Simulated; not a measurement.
# O4V2Mn2, PBE: a self-consistent calculation at fixed positions

Program: an electronic-structure code (development build), plane waves with its own PAW datasets. The cell is a known structure type with other elements put in, at an estimated volume. It was generated, and needn't be a real material.

## Input

Lengths are in Å, energies in eV and positions fractional. Keys for the starting density, mixing and convergence are left out.

```yaml
crystal:
  lattice:
    - [2.66278502, 0.0, 0.0]
    - [0.0, 5.90301936, 0.0]
    - [0.0, 0.0, 4.45660237]
  atoms:
    - { symbol: O, position: [0.25, 0.172, 0.75] }
    - { symbol: O, position: [0.75, 0.828, 0.25] }
    - { symbol: V, position: [0.25, 0.133, 0.25] }
    - { symbol: V, position: [0.75, 0.867, 0.75] }
    - { symbol: O, position: [0.25, 0.582, 0.75] }
    - { symbol: O, position: [0.75, 0.418, 0.25] }
    - { symbol: Mn, position: [0.25, 0.6265, 0.25] }
    - { symbol: Mn, position: [0.75, 0.3735, 0.75] }
kpoints:
  mp_grid: { grid: [7, 3, 4], shift: [0.0, 0.5, 0.5] }
magnetization:
  spin_polarized: false
scf:
  occupations: { method: fermi_dirac }
hamiltonian:
  pseudopotentials: { kind: paw }
  xc: pbe
basis:
  ecutwfc: 420
```

## Result

- Free energy: -15887.8840 eV per cell, -1985.9855 eV per atom (its zero depends on the PAW datasets)
- Energy extrapolated to zero smearing: -15887.6747 eV per cell
- Valence electrons: 80
- k-points at the start of the run: 16
- Spin: not polarised

Electrons near each atom are the smooth valence density's integral over a sphere (radii in Å: O 0.95, V 1.40, Mn 1.40). The spheres may overlap, only waves up to 11 Å⁻¹ are summed, and the values aren't ionic charges.

| Atom | Electrons |
|---|---|
| O 1 | 5.87 |
| O 2 | 5.87 |
| V 3 | 12.38 |
| V 4 | 12.38 |
| O 5 | 5.87 |
| O 6 | 5.87 |
| Mn 7 | 16.62 |
| Mn 8 | 16.62 |

Long-wave Fourier components of the smooth valence density, as its integral over the cell times exp(-iG·r), in electrons:

| h k l | d, Å | Re | Im |
|---|---|---|---|
| 0 1 0 | 5.903 | -8.02 | 0.00 |
| 0 1 1 | 3.557 | 6.21 | 0.00 |
| 0 1 -1 | 3.557 | -6.21 | 0.00 |
| 0 2 0 | 2.951 | -2.43 | 0.00 |
| 0 2 1 | 2.461 | -19.7 | 0.00 |
| 0 2 -1 | 2.461 | 19.7 | 0.00 |
| 1 1 0 | 2.427 | -0.35 | 0.00 |
| 1 -1 0 | 2.427 | 0.35 | 0.00 |
| 1 0 1 | 2.286 | -16.2 | 0.00 |
| 1 0 -1 | 2.286 | 16.2 | 0.00 |
| 0 0 2 | 2.228 | -43.4 | 0.00 |
| 1 1 1 | 2.132 | 0.42 | 0.00 |
| 1 1 -1 | 2.132 | -0.42 | 0.00 |
| 1 -1 1 | 2.132 | 0.42 | 0.00 |

This state isn't known to be the ground state.
